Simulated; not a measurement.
# Sr16O15N, r2SCAN: a self-consistent calculation at fixed positions

Program: an electronic-structure code (development build), plane waves with its own PAW datasets. The cell is a crystal's, with a point defect. It was generated, and needn't be a real material.

## Input

Lengths are in Å, energies in eV and positions fractional. Keys for the starting density, mixing and convergence are left out.

```yaml
crystal:
  lattice:
    - [-5.14787067, 5.14787067, 5.14787067]
    - [5.14787067, -5.14787067, 5.14787067]
    - [5.14787067, 5.14787067, -5.14787067]
  atoms:
    - { symbol: Sr, position: [0.998980749, 0.998980749, 0.0] }
    - { symbol: Sr, position: [0.998980749, 0.25, 0.748980749] }
    - { symbol: Sr, position: [0.0, 0.5, 0.5] }
    - { symbol: Sr, position: [0.0, 0.75, 0.25] }
    - { symbol: Sr, position: [0.25, 0.998980749, 0.748980749] }
    - { symbol: Sr, position: [0.25, 0.25, 0.5] }
    - { symbol: Sr, position: [0.25, 0.501019251, 0.251019251] }
    - { symbol: Sr, position: [0.25, 0.75, 0.0] }
    - { symbol: Sr, position: [0.5, 0.0, 0.5] }
    - { symbol: Sr, position: [0.501019251, 0.25, 0.251019251] }
    - { symbol: Sr, position: [0.501019251, 0.501019251, 0.0] }
    - { symbol: Sr, position: [0.5, 0.75, 0.75] }
    - { symbol: Sr, position: [0.75, 0.0, 0.25] }
    - { symbol: Sr, position: [0.75, 0.25, 0.0] }
    - { symbol: Sr, position: [0.75, 0.5, 0.75] }
    - { symbol: Sr, position: [0.75, 0.75, 0.5] }
    - { symbol: O, position: [0.5, 0.5, 0.5] }
    - { symbol: O, position: [0.5, 0.75, 0.25] }
    - { symbol: O, position: [0.5, 0.0, 0.0] }
    - { symbol: O, position: [0.5, 0.25, 0.75] }
    - { symbol: O, position: [0.75, 0.5, 0.25] }
    - { symbol: O, position: [0.75, 0.75, 0.0] }
    - { symbol: O, position: [0.75, 0.0, 0.75] }
    - { symbol: O, position: [0.75, 0.25, 0.5] }
    - { symbol: O, position: [0.0, 0.5, 0.0] }
    - { symbol: O, position: [0.0, 0.75, 0.75] }
    - { symbol: O, position: [0.0, 0.0, 0.5] }
    - { symbol: O, position: [0.0, 0.25, 0.25] }
    - { symbol: O, position: [0.25, 0.5, 0.75] }
    - { symbol: O, position: [0.25, 0.75, 0.5] }
    - { symbol: O, position: [0.25, 0.0, 0.25] }
    - { symbol: "N", position: [0.25, 0.25, 0.0], spin: 1.0 }
kpoints:
  mp_grid: { grid: [3, 3, 3], shift: [0.0, 0.0, 0.0] }
magnetization:
  spin_polarized: true
scf:
  occupations: { method: fermi_dirac, width: 0.0327 }
hamiltonian:
  pseudopotentials: { kind: paw }
  xc: r2scan
basis:
  ecutwfc: 500
```

## Result

- Free energy: -65846.0520 eV per cell, -2057.6891 eV per atom (its zero depends on the PAW datasets)
- Energy extrapolated to zero smearing: -65846.0520 eV per cell
- Valence electrons: 255
- k-points at the start of the run: 14 (the crystal's symmetry wasn't imposed)
- Spin: collinear

Electrons near each atom are the smooth valence density's integral over a sphere (radii in Å: Sr 1.40, O 0.95, N 1.02). The spheres may overlap, only waves up to 11 Å⁻¹ are summed, and the values aren't ionic charges. The spin moments are the program's own, from other spheres that don't overlap.

| Atom | Electrons | Spin moment, μB |
|---|---|---|
| Sr 1 | 8.15 | 0.01 |
| Sr 2 | 8.15 | 0.01 |
| Sr 3 | 8.14 | 0.00 |
| Sr 4 | 8.14 | 0.00 |
| Sr 5 | 8.15 | 0.01 |
| Sr 6 | 8.13 | 0.00 |
| Sr 7 | 8.15 | 0.01 |
| Sr 8 | 8.14 | 0.00 |
| Sr 9 | 8.14 | 0.00 |
| Sr 10 | 8.15 | 0.01 |
| Sr 11 | 8.15 | 0.01 |
| Sr 12 | 8.14 | 0.00 |
| Sr 13 | 8.14 | 0.00 |
| Sr 14 | 8.13 | 0.00 |
| Sr 15 | 8.14 | 0.00 |
| Sr 16 | 8.13 | 0.00 |
| O 17 | 5.67 | 0.00 |
| O 18 | 5.67 | 0.00 |
| O 19 | 5.67 | 0.00 |
| O 20 | 5.67 | 0.00 |
| O 21 | 5.67 | 0.00 |
| O 22 | 5.67 | 0.01 |
| O 23 | 5.67 | 0.00 |
| O 24 | 5.67 | 0.01 |
| O 25 | 5.67 | 0.00 |
| O 26 | 5.67 | 0.00 |
| O 27 | 5.67 | 0.00 |
| O 28 | 5.67 | 0.00 |
| O 29 | 5.67 | 0.00 |
| O 30 | 5.67 | 0.01 |
| O 31 | 5.67 | 0.00 |
| N 32 | 4.68 | 0.77 |

Long-wave Fourier components of the smooth valence density, as its integral over the cell times exp(-iG·r), in electrons:

| h k l | d, Å | Re | Im |
|---|---|---|---|
| 0 0 1 | 7.280 | -1.27 | 0.00 |
| 0 1 0 | 7.280 | 0.00 | 1.23 |
| 0 1 -1 | 7.280 | 0.00 | 1.23 |
| 1 0 0 | 7.280 | 0.00 | 1.27 |
| 1 0 -1 | 7.280 | 0.00 | 1.27 |
| 1 -1 0 | 7.280 | -1.23 | 0.00 |
| 1 1 -1 | 5.148 | 1.09 | 0.00 |
| 1 -1 1 | 5.148 | -1.09 | 0.00 |
| 1 -1 -1 | 5.148 | -1.09 | 0.00 |
| 0 2 -1 | 4.203 | 1.16 | 0.00 |
| 1 1 0 | 4.203 | 1.30 | 0.00 |
| 1 1 -2 | 4.203 | 1.30 | 0.00 |
| 0 1 1 | 4.203 | 0.00 | 1.30 |
| 0 1 -2 | 4.203 | 0.00 | 1.30 |

This state isn't known to be the ground state.
